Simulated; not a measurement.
# AlSn7O16, PBE: a self-consistent calculation at fixed positions

Program: an electronic-structure code (development build), plane waves with its own PAW datasets. The cell is a crystal's, with a point defect. It was generated, and needn't be a real material.

## Input

Lengths are in Å, energies in eV and positions fractional. Keys for the starting density, mixing and convergence are left out.

```yaml
crystal:
  lattice:
    - [4.77412928, 4.77412928, 0.0]
    - [-4.77412928, 4.77412928, 0.0]
    - [0.0, 0.0, 6.30185065]
  atoms:
    - { symbol: Al, position: [0.0, 0.0, 0.0] }
    - { symbol: Sn, position: [0.0, 0.0, 0.5] }
    - { symbol: Sn, position: [0.5, 0.5, 0.0] }
    - { symbol: Sn, position: [0.5, 0.5, 0.5] }
    - { symbol: Sn, position: [0.5, 0.0, 0.25] }
    - { symbol: Sn, position: [0.5, 0.0, 0.75] }
    - { symbol: Sn, position: [0.0, 0.5, 0.25] }
    - { symbol: Sn, position: [0.0, 0.5, 0.75] }
    - { symbol: O, position: [0.321798602, 0.0, 0.0], spin: 0.1667 }
    - { symbol: O, position: [0.304, 0.0, 0.5] }
    - { symbol: O, position: [0.804, 0.5, 0.0] }
    - { symbol: O, position: [0.804, 0.5, 0.5] }
    - { symbol: O, position: [0.678201398, 0.0, 0.0], spin: 0.1667 }
    - { symbol: O, position: [0.696, 0.0, 0.5] }
    - { symbol: O, position: [0.196, 0.5, 0.0] }
    - { symbol: O, position: [0.196, 0.5, 0.5] }
    - { symbol: O, position: [0.5, 0.696, 0.25] }
    - { symbol: O, position: [0.5, 0.696, 0.75] }
    - { symbol: O, position: [0.0, 0.207447578, 0.264601502], spin: 0.1667 }
    - { symbol: O, position: [0.0, 0.207447578, 0.735398498], spin: 0.1667 }
    - { symbol: O, position: [0.5, 0.304, 0.25] }
    - { symbol: O, position: [0.5, 0.304, 0.75] }
    - { symbol: O, position: [0.0, 0.792552422, 0.264601502], spin: 0.1667 }
    - { symbol: O, position: [0.0, 0.792552422, 0.735398498], spin: 0.1667 }
kpoints:
  mp_grid: { grid: [3, 3, 3], shift: [0.5, 0.5, 0.0] }
magnetization:
  spin_polarized: true
scf:
  occupations: { method: fermi_dirac, width: 0.094 }
hamiltonian:
  pseudopotentials: { kind: paw }
  xc: pbe
basis:
  ecutwfc: 420
```

## Result

- Free energy: -51783.8244 eV per cell, -2157.6593 eV per atom (its zero depends on the PAW datasets)
- Energy extrapolated to zero smearing: -51783.7370 eV per cell
- Valence electrons: 197
- k-points at the start of the run: 8
- Spin: collinear, with every site's spin moment under 0.01 μB

Electrons near each atom are the smooth valence density's integral over a sphere (radii in Å: Al 1.40, Sn 1.40, O 0.95). The spheres may overlap, only waves up to 11 Å⁻¹ are summed, and the values aren't ionic charges.

| Atom | Electrons |
|---|---|
| Al 1 | 1.94 |
| Sn 2 | 12.79 |
| Sn 3 | 12.74 |
| Sn 4 | 12.76 |
| Sn 5 | 12.91 |
| Sn 6 | 12.91 |
| Sn 7 | 12.91 |
| Sn 8 | 12.91 |
| O 9 | 5.77 |
| O 10 | 5.77 |
| O 11 | 5.77 |
| O 12 | 5.77 |
| O 13 | 5.77 |
| O 14 | 5.77 |
| O 15 | 5.77 |
| O 16 | 5.77 |
| O 17 | 5.77 |
| O 18 | 5.77 |
| O 19 | 5.74 |
| O 20 | 5.74 |
| O 21 | 5.77 |
| O 22 | 5.77 |
| O 23 | 5.74 |
| O 24 | 5.74 |

Long-wave Fourier components of the smooth valence density, as its integral over the cell times exp(-iG·r), in electrons:

| h k l | d, Å | Re | Im |
|---|---|---|---|
| 1 0 0 | 6.752 | -11.2 | 0.00 |
| 0 1 0 | 6.752 | -11.6 | 0.00 |
| 0 0 1 | 6.302 | -12.0 | 0.00 |
| 1 1 0 | 4.774 | -12.0 | 0.00 |
| 1 -1 0 | 4.774 | -12.0 | 0.00 |
| 1 0 1 | 4.607 | -12.4 | 0.00 |
| 1 0 -1 | 4.607 | -12.4 | 0.00 |
| 0 1 1 | 4.607 | -9.75 | 0.00 |
| 0 1 -1 | 4.607 | -9.75 | 0.00 |
| 1 1 1 | 3.805 | -10.2 | 0.00 |
| 1 1 -1 | 3.805 | -10.2 | 0.00 |
| 1 -1 1 | 3.805 | -10.2 | 0.00 |
| 1 -1 -1 | 3.805 | -10.2 | 0.00 |
| 2 0 0 | 3.376 | 71.8 | 0.00 |

This state isn't known to be the ground state.
